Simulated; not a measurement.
# Cd2Mg2Ba, a composed functional: a self-consistent calculation at fixed positions

Program: an electronic-structure code (development build), plane waves with its own PAW datasets. The cell is a known structure type with other elements put in, at an estimated volume. It was generated, and needn't be a real material.

## Input

Lengths are in Å, energies in eV and positions fractional. Keys for the starting density, mixing and convergence are left out.

```yaml
crystal:
  lattice:
    - [2.331875, 4.038923, 0.0]
    - [-2.331875, 4.038923, 0.0]
    - [0.0, 0.0, 7.888071]
  atoms:
    - { symbol: Cd, position: [0.3333, 0.3334, 0.2641] }
    - { symbol: Cd, position: [0.6667, 0.6666, 0.7359] }
    - { symbol: Mg, position: [0.3333, 0.3334, 0.6274] }
    - { symbol: Mg, position: [0.6667, 0.6666, 0.3726] }
    - { symbol: Ba, position: [0.0, 0.0, 0.0] }
kpoints:
  mp_grid: { grid: [3, 3, 1], shift: [0, 0, 0] }
magnetization:
  spin_polarized: false
scf:
  occupations: { method: fermi_dirac }
hamiltonian:
  pseudopotentials: { kind: paw }
  xc:
    exchange: pbe
    correlation: pbe
    exx: { coeff: 0.339, omega: 0.145 }
basis:
  ecutwfc: 420
```

## Result

The hybrid ran on the mesh above. Its free energy and density were then corrected to a 5×5×3 mesh, by adding the change that a PBE run showed between the two meshes.

- Free energy: -26323.1873 eV per cell, -5264.6375 eV per atom (its zero depends on the PAW datasets)
- Valence electrons: 70
- k-points at the start of the run: 4
- Spin: not polarised

Electrons near each atom are the smooth valence density's integral over a sphere (radii in Å: Cd 1.40, Mg 1.40, Ba 1.40). The spheres may overlap, only waves up to 11 Å⁻¹ are summed, and the values aren't ionic charges.

| Atom | Electrons |
|---|---|
| Cd 1 | 18.84 |
| Cd 2 | 18.84 |
| Mg 3 | 8.90 |
| Mg 4 | 8.90 |
| Ba 5 | 7.36 |

Long-wave Fourier components of the smooth valence density, as its integral over the cell times exp(-iG·r), in electrons:

| h k l | d, Å | Re | Im |
|---|---|---|---|
| 0 0 1 | 7.888 | -8.02 | 0.00 |
| 0 1 0 | 4.039 | -18.6 | 0.00 |
| 1 1 0 | 4.039 | -18.6 | 0.00 |
| 1 0 0 | 4.039 | -18.6 | 0.00 |
| 0 0 2 | 3.944 | -26.3 | 0.00 |
| 0 1 1 | 3.595 | -5.28 | 0.00 |
| 0 1 -1 | 3.595 | 27.4 | 0.00 |
| 1 0 1 | 3.595 | -5.30 | 0.00 |
| 1 0 -1 | 3.595 | 27.4 | 0.00 |
| 1 1 1 | 3.595 | 27.4 | 0.00 |
| 1 1 -1 | 3.595 | -5.30 | 0.00 |
| 0 1 2 | 2.822 | 8.04 | 0.00 |
| 0 1 -2 | 2.822 | 23.9 | 0.00 |
| 1 0 2 | 2.822 | 8.02 | 0.00 |

This state isn't known to be the ground state.
